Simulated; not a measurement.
# O4SiSH2, a composed functional: a self-consistent calculation at fixed positions

Program: an electronic-structure code (development build), plane waves with its own PAW datasets. The system is an isolated atom, molecule or cluster in a periodic box.

## Input

Lengths are in Å, energies in eV and positions fractional. Keys for the starting density, mixing and convergence are left out.

```yaml
crystal:
  lattice:
    - [10.512815, 0.0, 0.0]
    - [0.0, 11.077213, 0.0]
    - [0.0, 0.0, 11.703528]
  atoms:
    - { symbol: O, position: [0.406523168, 0.605786532, 0.429487417] }
    - { symbol: O, position: [0.37138938, 0.52020503, 0.507356357] }
    - { symbol: Si, position: [0.524598458, 0.477711939, 0.556756864] }
    - { symbol: O, position: [0.571660279, 0.562697929, 0.666395641] }
    - { symbol: S, position: [0.518258009, 0.540638557, 0.333604359] }
    - { symbol: O, position: [0.62861062, 0.505308958, 0.439287607] }
    - { symbol: H, position: [0.532624199, 0.352466624, 0.585787403] }
    - { symbol: H, position: [0.537269337, 0.647533376, 0.663915767] }
kpoints:
  mp_grid: { grid: [1, 1, 1], shift: [0.0, 0.0, 0.0] }
magnetization:
  spin_polarized: false
scf:
  occupations: { method: fixed }
  lower_state_search: "off"
hamiltonian:
  pseudopotentials: { kind: paw }
  xc: { exchange: slater, correlation: none }
basis:
  ecutwfc: 420
```

## Result

- Free energy: -3598.3126 eV per cell, -449.7891 eV per atom (its zero depends on the PAW datasets)
- Valence electrons: 36
- k-points at the start of the run: 1
- Spin: not polarised

Electrons near each atom are the smooth valence density's integral over a sphere (radii in Å: O 0.95, Si 1.40, S 1.32, H 0.66). The spheres may overlap, only waves up to 11 Å⁻¹ are summed, and the values aren't ionic charges.

| Atom | Electrons |
|---|---|
| O 1 | 5.76 |
| O 2 | 5.81 |
| Si 3 | 5.25 |
| O 4 | 5.83 |
| S 5 | 5.63 |
| O 6 | 5.66 |
| H 7 | 0.72 |
| H 8 | 0.92 |

Long-wave Fourier components of the smooth valence density, as its integral over the cell times exp(-iG·r), in electrons:

| h k l | d, Å | Re | Im |
|---|---|---|---|
| 0 0 1 | 11.704 | -27.1 | -1.74 |
| 0 1 0 | 11.077 | -31.9 | 7.69 |
| 1 0 0 | 10.513 | -28.9 | 0.93 |
| 0 1 1 | 8.045 | 24.8 | -3.50 |
| 0 1 -1 | 8.045 | 23.3 | -6.87 |
| 1 0 1 | 7.821 | 19.4 | 1.97 |
| 1 0 -1 | 7.821 | 22.9 | -0.22 |
| 1 1 0 | 7.625 | 26.6 | -7.49 |
| 1 -1 0 | 7.625 | 24.2 | 5.10 |
| 1 1 1 | 6.389 | -19.7 | 1.08 |
| 1 1 -1 | 6.389 | -20.9 | 6.21 |
| 1 -1 1 | 6.389 | -15.2 | -4.23 |
| 1 -1 -1 | 6.389 | -18.8 | -4.92 |
| 0 0 2 | 5.852 | 9.94 | 3.75 |

This state isn't known to be the ground state.
